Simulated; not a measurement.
# Se4Pr4I4, PBE +U: a self-consistent calculation at fixed positions

Program: an electronic-structure code (development build), plane waves with its own PAW datasets. The cell is a known structure type with other elements put in, at an estimated volume. It was generated, and needn't be a real material.

## Input

Lengths are in Å, energies in eV and positions fractional. Keys for the starting density, mixing and convergence are left out.

```yaml
crystal:
  lattice:
    - [9.34956909, 0.0, 0.0]
    - [0.0, 4.67478455, 0.0]
    - [0.0, 0.0, 8.1785395]
  atoms:
    - { symbol: Se, position: [0.125, 0.25, 0.6485] }
    - { symbol: Se, position: [0.625, 0.25, 0.6485] }
    - { symbol: Se, position: [0.375, 0.75, 0.3515] }
    - { symbol: Se, position: [0.875, 0.75, 0.3515] }
    - { symbol: Pr, position: [0.125, 0.25, 0.231], spin: 2.0 }
    - { symbol: Pr, position: [0.625, 0.25, 0.231], spin: 2.0 }
    - { symbol: Pr, position: [0.375, 0.75, 0.769], spin: 2.0 }
    - { symbol: Pr, position: [0.875, 0.75, 0.769], spin: 2.0 }
    - { symbol: I, position: [0.375, 0.25, 0.0] }
    - { symbol: I, position: [0.875, 0.25, 0.0] }
    - { symbol: I, position: [0.125, 0.75, 0.0] }
    - { symbol: I, position: [0.625, 0.75, 0.0] }
kpoints:
  mp_grid: { grid: [2, 4, 3], shift: [0.5, 0.0, 0.5] }
magnetization:
  spin_polarized: true
scf:
  occupations: { method: fermi_dirac }
hamiltonian:
  pseudopotentials: { kind: paw }
  xc: pbe
  hubbard:
    projectors: all-electron-ortho-atomic
    sites: [{ species: Pr, l: f, u_eff: 2.84 }]
basis:
  ecutwfc: 420
```

## Result

- Free energy: -79677.1207 eV per cell, -6639.7601 eV per atom (its zero depends on the PAW datasets)
- Energy extrapolated to zero smearing: -79677.0968 eV per cell
- Valence electrons: 184
- k-points at the start of the run: 12 (the crystal's symmetry wasn't imposed)
- Spin: collinear
- Total spin moment of the cell: about 8.0 μB

Electrons near each atom are the smooth valence density's integral over a sphere (radii in Å: Se 1.40, Pr 1.40, I 1.40). The spheres may overlap, only waves up to 11 Å⁻¹ are summed, and the values aren't ionic charges. The spin moments are the program's own, from other spheres that don't overlap.

| Atom | Electrons | Spin moment, μB |
|---|---|---|
| Se 1 | 14.90 | -0.06 |
| Se 2 | 14.90 | -0.06 |
| Se 3 | 14.90 | -0.06 |
| Se 4 | 14.90 | -0.06 |
| Pr 5 | 10.33 | 2.03 |
| Pr 6 | 10.33 | 2.03 |
| Pr 7 | 10.33 | 2.03 |
| Pr 8 | 10.33 | 2.03 |
| I 9 | 15.36 | -0.02 |
| I 10 | 15.36 | -0.02 |
| I 11 | 15.36 | -0.02 |
| I 12 | 15.36 | -0.02 |

Long-wave Fourier components of the smooth valence density, as its integral over the cell times exp(-iG·r), in electrons:

| h k l | d, Å | Re | Im |
|---|---|---|---|
| 0 0 1 | 8.178 | 31.7 | 0.00 |
| 0 0 2 | 4.089 | 4.87 | 0.00 |
| 0 1 1 | 4.059 | 10.5 | 0.00 |
| 0 1 -1 | 4.059 | -10.5 | 0.00 |
| 2 0 1 | 4.059 | 10.5 | 0.00 |
| 2 0 -1 | 4.059 | -10.5 | 0.00 |
| 2 1 0 | 3.306 | -27.7 | 0.01 |
| 2 -1 0 | 3.306 | 27.7 | 0.00 |
| 0 1 2 | 3.078 | -48.3 | 0.02 |
| 0 1 -2 | 3.078 | 48.3 | -0.02 |
| 2 0 2 | 3.078 | -48.3 | 0.02 |
| 2 0 -2 | 3.078 | 48.3 | -0.02 |
| 2 1 1 | 3.065 | 64.7 | 0.04 |
| 2 1 -1 | 3.065 | 64.7 | 0.04 |

This state isn't known to be the ground state. An open f shell has many self-consistent states, and a run often ends in a higher one.
